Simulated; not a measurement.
# Ca3Cr, PBE: a self-consistent calculation at fixed positions

Program: an electronic-structure code (development build), plane waves with its own PAW datasets. The cell is a known structure type with other elements put in, at an estimated volume. It was generated, and needn't be a real material.

## Input

Lengths are in Å, energies in eV and positions fractional. Keys for the starting density, mixing and convergence are left out.

```yaml
crystal:
  lattice:
    - [4.507104, 0.0, 0.0]
    - [0.0, 4.507104, 0.0]
    - [0.0, 0.0, 4.507104]
  atoms:
    - { symbol: Ca, position: [0.0, 0.5, 0.5] }
    - { symbol: Ca, position: [0.5, 0.0, 0.5] }
    - { symbol: Ca, position: [0.5, 0.5, 0.0] }
    - { symbol: Cr, position: [0.0, 0.0, 0.0] }
kpoints:
  mp_grid: { grid: [4, 4, 4], shift: [0.0, 0.0, 0.0] }
magnetization:
  spin_polarized: false
scf:
  occupations: { method: fermi_dirac, width: 0.0384 }
  lower_state_search: "off"
hamiltonian:
  pseudopotentials: { kind: paw }
  xc: pbe
basis:
  ecutwfc: 420
```

## Result

- Free energy: -8823.8857 eV per cell, -2205.9714 eV per atom (its zero depends on the PAW datasets)
- Energy extrapolated to zero smearing: -8823.8633 eV per cell
- Valence electrons: 44
- k-points at the start of the run: 10
- Spin: not polarised

Electrons near each atom are the smooth valence density's integral over a sphere (radii in Å: Ca 1.40, Cr 1.40). The spheres may overlap, only waves up to 11 Å⁻¹ are summed, and the values aren't ionic charges.

| Atom | Electrons |
|---|---|
| Ca 1 | 8.67 |
| Ca 2 | 8.67 |
| Ca 3 | 8.67 |
| Cr 4 | 13.06 |

Long-wave Fourier components of the smooth valence density, as its integral over the cell times exp(-iG·r), in electrons:

| h k l | d, Å | Re | Im |
|---|---|---|---|
| 0 0 1 | 4.507 | 4.20 | 0.00 |
| 0 1 0 | 4.507 | 4.20 | 0.00 |
| 1 0 0 | 4.507 | 4.20 | 0.00 |
| 0 1 1 | 3.187 | 3.82 | 0.00 |
| 0 1 -1 | 3.187 | 3.82 | 0.00 |
| 1 0 1 | 3.187 | 3.82 | 0.00 |
| 1 0 -1 | 3.187 | 3.82 | 0.00 |
| 1 1 0 | 3.187 | 3.82 | 0.00 |
| 1 -1 0 | 3.187 | 3.82 | 0.00 |
| 1 1 1 | 2.602 | 23.1 | 0.00 |
| 1 1 -1 | 2.602 | 23.1 | 0.00 |
| 1 -1 1 | 2.602 | 23.1 | 0.00 |
| 1 -1 -1 | 2.602 | 23.1 | 0.00 |
| 0 0 2 | 2.254 | 20.2 | 0.00 |

This state isn't known to be the ground state.
